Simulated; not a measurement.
# PbMnO3, PBE with spin-orbit coupling: a self-consistent calculation at fixed positions

Program: an electronic-structure code (development build), plane waves with its own PAW datasets. The cell is a known structure type with other elements put in, at an estimated volume. It was generated, and needn't be a real material.

## Input

Lengths are in Å, energies in eV and positions fractional. Keys for the starting density, mixing and convergence are left out.

```yaml
crystal:
  lattice:
    - [4.00877093, 0.0, 0.0]
    - [0.0, 4.00877093, 0.0]
    - [0.0, 0.0, 4.00877093]
  atoms:
    - { symbol: Pb, position: [0.0, 0.0, 0.0] }
    - { symbol: Mn, position: [0.5, 0.5, 0.5], spin: 4.5, spin_axis: [0.0, 0.0, 1.0] }
    - { symbol: O, position: [0.0, 0.5, 0.5] }
    - { symbol: O, position: [0.5, 0.0, 0.5] }
    - { symbol: O, position: [0.5, 0.5, 0.0] }
kpoints:
  mp_grid: { grid: [5, 5, 5], shift: [0.0, 0.0, 0.0] }
magnetization:
  noncollinear: true
  spin_orbit: true
scf:
  occupations: { method: fermi_dirac }
hamiltonian:
  pseudopotentials: { kind: paw_fr }
  xc: pbe
basis:
  ecutwfc: 420
```

## Result

- Free energy: -17545.2290 eV per cell, -3509.0458 eV per atom (its zero depends on the PAW datasets)
- Energy extrapolated to zero smearing: -17545.1962 eV per cell
- Valence electrons: 47
- k-points at the start of the run: 18
- Spin: spinor wavefunctions
- Total spin moment of the cell: about (0.0, 0.0, 3.0) μB

Electrons near each atom are the smooth valence density's integral over a sphere (radii in Å: Pb 1.40, Mn 1.40, O 0.95). The spheres may overlap, only waves up to 11 Å⁻¹ are summed, and the values aren't ionic charges. The spin moments are the program's own, under a smooth weight round each atom that overlaps its neighbours', so an atom can show some of a neighbour's spin and they needn't add up to the total.

| Atom | Electrons | Spin moment (x, y, z), μB |
|---|---|---|
| Pb 1 | 11.72 | 0.00, 0.00, -0.01 |
| Mn 2 | 14.86 | 0.00, 0.00, 2.81 |
| O 3 | 5.58 | 0.00, 0.00, 0.19 |
| O 4 | 5.58 | 0.00, 0.00, 0.19 |
| O 5 | 5.58 | 0.00, 0.00, 0.19 |

Long-wave Fourier components of the smooth valence density, as the integral over the cell of the density times exp(-iG·r), in electrons:

| h k l | d, Å | Re | Im |
|---|---|---|---|
| 0 0 1 | 4.009 | -7.43 | 0.00 |
| 0 1 0 | 4.009 | -7.43 | 0.00 |
| 1 0 0 | 4.009 | -7.43 | 0.00 |
| 0 1 1 | 2.835 | 12.5 | 0.00 |
| 0 1 -1 | 2.835 | 12.5 | 0.00 |
| 1 0 1 | 2.835 | 12.5 | 0.00 |
| 1 0 -1 | 2.835 | 12.5 | 0.00 |
| 1 1 0 | 2.835 | 12.5 | 0.00 |
| 1 -1 0 | 2.835 | 12.5 | 0.00 |
| 1 1 1 | 2.314 | 7.67 | 0.00 |
| 1 1 -1 | 2.314 | 7.67 | 0.00 |
| 1 -1 1 | 2.314 | 7.67 | 0.00 |
| 1 -1 -1 | 2.314 | 7.67 | 0.00 |
| 0 0 2 | 2.004 | 20.7 | 0.00 |

This state isn't known to be the ground state.
